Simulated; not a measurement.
# H3TbRh, r2SCAN50: a self-consistent calculation at fixed positions

Program: an electronic-structure code (development build), plane waves with its own PAW datasets. The cell is a known structure type with other elements put in, at an estimated volume. It was generated, and needn't be a real material.

## Input

Lengths are in Å, energies in eV and positions fractional. Keys for the starting density, mixing and convergence are left out.

```yaml
crystal:
  lattice:
    - [3.622341, 0.0, 0.0]
    - [0.0, 3.622341, 0.0]
    - [0.0, 0.0, 3.622341]
  atoms:
    - { symbol: H, position: [0.5, 0.0, 0.0] }
    - { symbol: H, position: [0.0, 0.5, 0.0] }
    - { symbol: H, position: [0.0, 0.0, 0.5] }
    - { symbol: Tb, position: [0.5, 0.5, 0.5] }
    - { symbol: Rh, position: [0.0, 0.0, 0.0] }
kpoints:
  mp_grid: { grid: [3, 3, 3], shift: [0, 0, 0] }
magnetization:
  spin_polarized: false
scf:
  occupations: { method: gaussian, width: 0.0142 }
hamiltonian:
  pseudopotentials: { kind: paw }
  xc: r2scan50
basis:
  ecutwfc: 500
```

## Result

The hybrid ran on the mesh above. Its free energy and density were then corrected to a 5×5×5 mesh, by adding the change that an r2SCAN run showed between the two meshes.

- Free energy: -16408.1044 eV per cell, -3281.6209 eV per atom (its zero depends on the PAW datasets)
- Valence electrons: 39
- Spin: not polarised

Electrons near each atom are the smooth valence density's integral over a sphere (radii in Å: H 0.66, Tb 1.40, Rh 1.40). The spheres may overlap, only waves up to 11 Å⁻¹ are summed, and the values aren't ionic charges.

| Atom | Electrons |
|---|---|
| H 1 | 0.68 |
| H 2 | 0.68 |
| H 3 | 0.68 |
| Tb 4 | 16.62 |
| Rh 5 | 16.86 |

Long-wave Fourier components of the smooth valence density, as its integral over the cell times exp(-iG·r), in electrons:

| h k l | d, Å | Re | Im |
|---|---|---|---|
| 0 0 1 | 3.622 | 0.17 | 0.00 |
| 0 1 0 | 3.622 | 0.12 | 0.00 |
| 1 0 0 | 3.622 | 0.14 | 0.00 |
| 0 1 1 | 2.561 | 18.7 | 0.00 |
| 0 1 -1 | 2.561 | 18.7 | 0.00 |
| 1 0 1 | 2.561 | 18.7 | 0.00 |
| 1 0 -1 | 2.561 | 18.7 | 0.00 |
| 1 1 0 | 2.561 | 18.7 | 0.00 |
| 1 -1 0 | 2.561 | 18.7 | 0.00 |
| 1 1 1 | 2.091 | -2.36 | 0.00 |
| 1 1 -1 | 2.091 | -2.36 | 0.00 |
| 1 -1 1 | 2.091 | -2.36 | 0.00 |
| 1 -1 -1 | 2.091 | -2.36 | 0.00 |
| 0 0 2 | 1.811 | 13.2 | 0.00 |

A later search on this cell and these settings reached a lower state, so the state above isn't the ground state.
